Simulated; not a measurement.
# O2Bi4, r2SCANh: a self-consistent calculation at fixed positions

Program: an electronic-structure code (development build), plane waves with its own PAW datasets. The cell is a known structure type with other elements put in, at an estimated volume. It was generated, and needn't be a real material.

## Input

Lengths are in Å, energies in eV and positions fractional. Keys for the starting density, mixing and convergence are left out.

```yaml
crystal:
  lattice:
    - [0.0, 5.121054, 5.121054]
    - [5.121054, 0.0, 5.121054]
    - [5.121054, 5.121054, 0.0]
  atoms:
    - { symbol: O, position: [0.0, 0.0, 0.0] }
    - { symbol: O, position: [0.25, 0.25, 0.25] }
    - { symbol: Bi, position: [0.125, 0.125, 0.125] }
    - { symbol: Bi, position: [0.625, 0.125, 0.125] }
    - { symbol: Bi, position: [0.125, 0.125, 0.625] }
    - { symbol: Bi, position: [0.125, 0.625, 0.125] }
kpoints:
  mp_grid: { grid: [2, 2, 2], shift: [0, 0, 0] }
magnetization:
  spin_polarized: false
scf:
  occupations: { method: fermi_dirac }
hamiltonian:
  pseudopotentials: { kind: paw }
  xc: r2scanh
basis:
  ecutwfc: 500
```

## Result

The hybrid ran on the mesh above. Its free energy and density were then corrected to a 3×3×3 mesh, by adding the change that an r2SCAN run showed between the two meshes.

- Free energy: -50769.4640 eV per cell, -8461.5773 eV per atom (its zero depends on the PAW datasets)
- Valence electrons: 72
- k-points at the start of the run: 3
- Spin: not polarised

Electrons near each atom are the smooth valence density's integral over a sphere (radii in Å: O 0.95, Bi 1.40). The spheres may overlap, only waves up to 11 Å⁻¹ are summed, and the values aren't ionic charges.

| Atom | Electrons |
|---|---|
| O 1 | 5.81 |
| O 2 | 5.81 |
| Bi 3 | 12.71 |
| Bi 4 | 12.71 |
| Bi 5 | 12.71 |
| Bi 6 | 12.71 |

Long-wave Fourier components of the smooth valence density, as its integral over the cell times exp(-iG·r), in electrons:

| h k l | d, Å | Re | Im |
|---|---|---|---|
| 0 0 1 | 5.913 | 22.9 | -22.9 |
| 0 1 0 | 5.913 | 22.9 | -22.9 |
| 1 0 0 | 5.913 | 22.9 | -22.9 |
| 1 1 1 | 5.913 | 22.9 | 22.9 |
| 0 1 -1 | 3.621 | 9.85 | 0.00 |
| 1 0 -1 | 3.621 | 9.85 | 0.00 |
| 1 1 2 | 3.621 | 9.85 | 0.00 |
| 1 -1 0 | 3.621 | 9.85 | 0.00 |
| 1 2 1 | 3.621 | 9.85 | 0.00 |
| 2 1 1 | 3.621 | 9.85 | 0.00 |
| 0 1 2 | 3.088 | -6.85 | -6.85 |
| 0 2 1 | 3.088 | -6.85 | -6.85 |
| 1 0 2 | 3.088 | -6.85 | -6.85 |
| 1 1 -1 | 3.088 | -6.85 | 6.85 |

This state isn't known to be the ground state.
